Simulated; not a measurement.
# NbGa3, LDA with spin-orbit coupling: a self-consistent calculation at fixed positions

Program: an electronic-structure code (development build), plane waves with its own PAW datasets. The cell is a known structure type with other elements put in, at an estimated volume. It was generated, and needn't be a real material.

## Input

Lengths are in Å, energies in eV and positions fractional. Keys for the starting density, mixing and convergence are left out.

```yaml
crystal:
  lattice:
    - [0.0, 3.815326, 0.0]
    - [3.815326, 0.0, 0.0]
    - [1.907663, 1.907663, -4.374157]
  atoms:
    - { symbol: Nb, position: [0.0, 0.0, 0.0] }
    - { symbol: Ga, position: [0.75, 0.25, 0.5] }
    - { symbol: Ga, position: [0.25, 0.75, 0.5] }
    - { symbol: Ga, position: [0.5, 0.5, 0.0] }
kpoints:
  mp_grid: { grid: [5, 5, 4], shift: [0.5, 0.5, 0.0] }
magnetization:
  noncollinear: true
  spin_orbit: true
scf:
  occupations: { method: gaussian, width: 0.0104 }
hamiltonian:
  pseudopotentials: { kind: paw_fr }
  xc: lda
basis:
  ecutwfc: 420
```

## Result

- Free energy: -15566.1492 eV per cell, -3891.5373 eV per atom (its zero depends on the PAW datasets)
- Energy extrapolated to zero smearing: -15566.1492 eV per cell
- Valence electrons: 52
- k-points at the start of the run: 33
- Spin: spinor wavefunctions, with every site's spin moment under 0.01 μB

Electrons near each atom are the smooth valence density's integral over a sphere (radii in Å: Nb 1.40, Ga 1.40). The spheres may overlap, only waves up to 11 Å⁻¹ are summed, and the values aren't ionic charges.

| Atom | Electrons |
|---|---|
| Nb 1 | 11.42 |
| Ga 2 | 12.20 |
| Ga 3 | 12.20 |
| Ga 4 | 12.26 |

Long-wave Fourier components of the smooth valence density, as its integral over the cell times exp(-iG·r), in electrons:

| h k l | d, Å | Re | Im |
|---|---|---|---|
| 0 0 1 | 4.374 | -1.39 | 0.00 |
| 0 1 0 | 3.497 | -1.87 | 0.00 |
| 0 1 1 | 3.497 | -1.87 | 0.00 |
| 1 0 0 | 3.497 | -1.87 | 0.00 |
| 1 0 1 | 3.497 | -1.87 | 0.00 |
| 1 1 1 | 2.698 | -2.60 | 0.00 |
| 1 -1 0 | 2.698 | -2.57 | 0.00 |
| 0 1 2 | 2.317 | -3.05 | 0.00 |
| 0 1 -1 | 2.317 | -3.05 | 0.00 |
| 1 0 2 | 2.317 | -3.05 | 0.00 |
| 1 0 -1 | 2.317 | -3.05 | 0.00 |
| 1 1 0 | 2.296 | 27.7 | 0.00 |
| 1 1 2 | 2.296 | 27.7 | 0.00 |
| 1 -1 1 | 2.296 | 27.7 | 0.00 |

This state isn't known to be the ground state.
